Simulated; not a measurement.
# AuYbSi, a composed functional: a self-consistent calculation at fixed positions

Program: an electronic-structure code (development build), plane waves with its own PAW datasets. The cell is a known structure type with other elements put in, at an estimated volume. It was generated, and needn't be a real material.

## Input

Lengths are in Å, energies in eV and positions fractional. Keys for the starting density, mixing and convergence are left out.

```yaml
crystal:
  lattice:
    - [4.097553, 0.0, 0.0]
    - [-2.048777, 3.548587, 0.0]
    - [0.0, 0.0, 4.005214]
  atoms:
    - { symbol: Au, position: [0.6667, 0.3333, 0.5] }
    - { symbol: Yb, position: [0.0, 0.0, 0.0] }
    - { symbol: Si, position: [0.3333, 0.6667, 0.5] }
kpoints:
  mp_grid: { grid: [5, 5, 5], shift: [0.0, 0.0, 0.5] }
magnetization:
  spin_polarized: false
scf:
  occupations: { method: fermi_dirac }
  lower_state_search: "off"
hamiltonian:
  pseudopotentials: { kind: paw }
  xc: { exchange: rpw86, correlation: lda }
basis:
  ecutwfc: 420
```

## Result

- Free energy: -27931.0183 eV per cell, -9310.3394 eV per atom (its zero depends on the PAW datasets)
- Energy extrapolated to zero smearing: -27930.9598 eV per cell
- Valence electrons: 47
- k-points at the start of the run: 27
- Spin: not polarised

Electrons near each atom are the smooth valence density's integral over a sphere (radii in Å: Au 1.40, Yb 1.40, Si 1.40). The spheres may overlap, only waves up to 11 Å⁻¹ are summed, and the values aren't ionic charges.

| Atom | Electrons |
|---|---|
| Au 1 | 18.28 |
| Yb 2 | 22.09 |
| Si 3 | 3.89 |

Long-wave Fourier components of the smooth valence density, as its integral over the cell times exp(-iG·r), in electrons:

| h k l | d, Å | Re | Im |
|---|---|---|---|
| 0 0 1 | 4.005 | 2.59 | 0.00 |
| 0 1 0 | 3.549 | 10.5 | -10.1 |
| 1 0 0 | 3.549 | 10.5 | 10.1 |
| 1 -1 0 | 3.549 | 10.4 | -10.1 |
| 0 1 1 | 2.656 | 20.8 | 8.34 |
| 0 1 -1 | 2.656 | 20.8 | 8.34 |
| 1 0 1 | 2.656 | 20.8 | -8.34 |
| 1 0 -1 | 2.656 | 20.8 | -8.34 |
| 1 -1 1 | 2.656 | 20.8 | 8.33 |
| 1 -1 -1 | 2.656 | 20.8 | 8.33 |
| 1 1 0 | 2.049 | 19.6 | 0.00 |
| 1 -2 0 | 2.049 | 19.6 | 0.00 |
| 2 -1 0 | 2.049 | 19.6 | 0.00 |
| 0 0 2 | 2.003 | 18.8 | 0.00 |

This state isn't known to be the ground state.
